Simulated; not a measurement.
# Pt2Si2Tm, PBE: a self-consistent calculation at fixed positions

Program: an electronic-structure code (development build), plane waves with its own PAW datasets. The cell matches entry 1538202 of the Crystallography Open Database, at 1.048 times its volume per atom.

## Input

Lengths are in Å, energies in eV and positions fractional. Keys for the starting density, mixing and convergence are left out.

```yaml
crystal:
  lattice:
    - [0.0, 4.184623, 0.0]
    - [4.184623, 0.0, 0.0]
    - [2.092311, 2.092311, -5.007478]
  atoms:
    - { symbol: Pt, position: [0.75, 0.25, 0.5] }
    - { symbol: Pt, position: [0.25, 0.75, 0.5] }
    - { symbol: Si, position: [0.37, 0.37, 0.26] }
    - { symbol: Si, position: [0.63, 0.63, 0.74] }
    - { symbol: Tm, position: [0.0, 0.0, 0.0] }
kpoints:
  mp_grid: { grid: [5, 5, 4], shift: [0.0, 0.0, 0.0] }
magnetization:
  spin_polarized: false
scf:
  occupations: { method: fermi_dirac }
  lower_state_search: "off"
hamiltonian:
  pseudopotentials: { kind: paw }
  xc: pbe
basis:
  ecutwfc: 420
```

## Result

- Free energy: -39233.7000 eV per cell, -7846.7400 eV per atom (its zero depends on the PAW datasets)
- Energy extrapolated to zero smearing: -39233.4944 eV per cell
- Valence electrons: 67
- k-points at the start of the run: 33
- Spin: not polarised

Electrons near each atom are the smooth valence density's integral over a sphere (radii in Å: Pt 1.40, Si 1.40, Tm 1.40). The spheres may overlap, only waves up to 11 Å⁻¹ are summed, and the values aren't ionic charges.

| Atom | Electrons |
|---|---|
| Pt 1 | 17.29 |
| Pt 2 | 17.29 |
| Si 3 | 3.82 |
| Si 4 | 3.82 |
| Tm 5 | 20.85 |

Long-wave Fourier components of the smooth valence density, as its integral over the cell times exp(-iG·r), in electrons:

| h k l | d, Å | Re | Im |
|---|---|---|---|
| 0 0 1 | 5.008 | -10.4 | 0.00 |
| 0 1 0 | 3.861 | 15.3 | 0.00 |
| 0 1 1 | 3.861 | 15.3 | 0.00 |
| 1 0 0 | 3.861 | 15.3 | 0.00 |
| 1 0 1 | 3.861 | 15.3 | 0.00 |
| 1 1 1 | 2.959 | -3.81 | 0.00 |
| 1 -1 0 | 2.959 | -3.81 | 0.00 |
| 0 1 2 | 2.610 | 15.4 | 0.00 |
| 1 0 2 | 2.610 | 15.4 | 0.00 |
| 0 1 -1 | 2.610 | 15.4 | 0.00 |
| 1 0 -1 | 2.610 | 15.4 | 0.00 |
| 1 1 0 | 2.547 | 32.3 | 0.00 |
| 1 1 2 | 2.547 | 32.3 | 0.00 |
| 1 -1 1 | 2.547 | 32.3 | 0.00 |

This state isn't known to be the ground state.
